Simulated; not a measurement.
# RbNbO3, B3LYP: a self-consistent calculation at fixed positions

Program: an electronic-structure code (development build), plane waves with its own PAW datasets. The cell is strained, with displaced atoms. It was generated, and needn't be a real material.

## Input

Lengths are in Å, energies in eV and positions fractional. Keys for the starting density, mixing and convergence are left out.

```yaml
crystal:
  lattice:
    - [4.054269, 0.12209, 0.110076]
    - [0.12209, 3.839179, 0.135947]
    - [0.118491, 0.14634, 4.367257]
  atoms:
    - { symbol: Rb, position: [0.020416, 0.022821, 0.958442] }
    - { symbol: Nb, position: [0.475407, 0.521917, 0.483628] }
    - { symbol: O, position: [0.551742, 0.474239, 0.937209] }
    - { symbol: O, position: [0.543474, 0.055343, 0.448203] }
    - { symbol: O, position: [0.983182, 0.589832, 0.465106] }
kpoints:
  mp_grid: { grid: [3, 3, 3], shift: [0, 0, 0] }
magnetization:
  spin_polarized: false
scf:
  occupations: { method: fermi_dirac }
hamiltonian:
  pseudopotentials: { kind: paw }
  xc: b3lyp
basis:
  ecutwfc: 420
```

## Result

The hybrid ran on the mesh above. Its free energy and density were then corrected to a 5×5×4 mesh, by adding the change that a BLYP run showed between the two meshes.

- Free energy: -9554.9034 eV per cell, -1910.9807 eV per atom (its zero depends on the PAW datasets)
- Valence electrons: 40
- k-points at the start of the run: 14
- Spin: not polarised

Electrons near each atom are the smooth valence density's integral over a sphere (radii in Å: Rb 1.40, Nb 1.40, O 0.95). The spheres may overlap, only waves up to 11 Å⁻¹ are summed, and the values aren't ionic charges.

| Atom | Electrons |
|---|---|
| Rb 1 | 7.60 |
| Nb 2 | 11.77 |
| O 3 | 5.69 |
| O 4 | 5.86 |
| O 5 | 5.76 |

Long-wave Fourier components of the smooth valence density, as the integral over the cell of the density times exp(-iG·r), in electrons:

| h k l | d, Å | Re | Im |
|---|---|---|---|
| 0 0 1 | 4.355 | -8.33 | -0.11 |
| 1 0 0 | 4.044 | -7.47 | 1.59 |
| 0 1 0 | 3.828 | -7.28 | 0.46 |
| 1 0 1 | 3.042 | 6.25 | 0.66 |
| 0 1 1 | 2.975 | 6.48 | -3.55 |
| 1 0 -1 | 2.891 | 5.90 | -0.19 |
| 1 1 0 | 2.866 | 6.83 | 2.92 |
| 0 1 -1 | 2.785 | 4.87 | -2.21 |
| 1 -1 0 | 2.701 | 5.39 | -3.22 |
| 1 1 1 | 2.494 | 9.37 | -1.85 |
| 1 -1 -1 | 2.309 | 7.11 | -3.70 |
| 1 1 -1 | 2.305 | 5.60 | -8.18 |
| 1 -1 1 | 2.283 | 7.38 | 2.84 |
| 0 0 2 | 2.178 | 14.5 | 8.07 |

This state isn't known to be the ground state.
